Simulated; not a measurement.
# Cr4V2C4, PBE: a self-consistent calculation at fixed positions

Program: an electronic-structure code (development build), plane waves with its own PAW datasets. The cell matches entry 1530865 of the Crystallography Open Database, at 1.005 times its volume per atom.

## Input

Lengths are in Å, energies in eV and positions fractional. Keys for the starting density, mixing and convergence are left out.

```yaml
crystal:
  lattice:
    - [2.858632, 0.0, 0.0]
    - [1.429316, -4.649534, 0.0]
    - [0.0, 0.0, -7.01036]
  atoms:
    - { symbol: Cr, position: [0.142, 0.716, 0.931] }
    - { symbol: Cr, position: [0.858, 0.284, 0.431] }
    - { symbol: Cr, position: [0.858, 0.284, 0.069] }
    - { symbol: Cr, position: [0.142, 0.716, 0.569] }
    - { symbol: V, position: [0.406, 0.188, 0.75] }
    - { symbol: V, position: [0.594, 0.812, 0.25] }
    - { symbol: C, position: [0.755, 0.49, 0.75] }
    - { symbol: C, position: [0.245, 0.51, 0.25] }
    - { symbol: C, position: [0.5, 0.0, 0.0] }
    - { symbol: C, position: [0.5, 0.0, 0.5] }
kpoints:
  mp_grid: { grid: [7, 4, 3], shift: [0.5, 0.5, 0.5] }
magnetization:
  spin_polarized: false
scf:
  occupations: { method: fermi_dirac }
  lower_state_search: "off"
hamiltonian:
  pseudopotentials: { kind: paw }
  xc: pbe
basis:
  ecutwfc: 420
```

## Result

- Free energy: -20341.6053 eV per cell, -2034.1605 eV per atom (its zero depends on the PAW datasets)
- Energy extrapolated to zero smearing: -20341.4768 eV per cell
- Valence electrons: 98
- k-points at the start of the run: 28
- Spin: not polarised

Electrons near each atom are the smooth valence density's integral over a sphere (radii in Å: Cr 1.40, V 1.40, C 1.06). The spheres may overlap, only waves up to 11 Å⁻¹ are summed, and the values aren't ionic charges.

| Atom | Electrons |
|---|---|
| Cr 1 | 14.16 |
| Cr 2 | 14.16 |
| Cr 3 | 14.16 |
| Cr 4 | 14.16 |
| V 5 | 13.30 |
| V 6 | 13.30 |
| C 7 | 3.93 |
| C 8 | 3.93 |
| C 9 | 4.22 |
| C 10 | 4.22 |

Long-wave Fourier components of the smooth valence density, as its integral over the cell times exp(-iG·r), in electrons:

| h k l | d, Å | Re | Im |
|---|---|---|---|
| 0 1 0 | 4.649 | -1.75 | 0.00 |
| 0 1 1 | 3.875 | 0.69 | 0.00 |
| 0 1 -1 | 3.875 | -0.69 | 0.00 |
| 0 0 2 | 3.505 | 8.15 | 0.00 |
| 0 1 2 | 2.799 | -2.22 | 0.00 |
| 0 1 -2 | 2.799 | -2.22 | 0.00 |
| 1 0 0 | 2.732 | 5.01 | 0.00 |
| 1 1 0 | 2.732 | 5.01 | 0.00 |
| 1 0 1 | 2.546 | 15.2 | 0.00 |
| 1 0 -1 | 2.546 | -15.2 | 0.00 |
| 1 1 1 | 2.546 | -15.2 | 0.00 |
| 1 1 -1 | 2.546 | 15.2 | 0.00 |
| 0 2 0 | 2.325 | -30.9 | 0.00 |
| 0 2 1 | 2.207 | 13.4 | 0.00 |

This state isn't known to be the ground state.
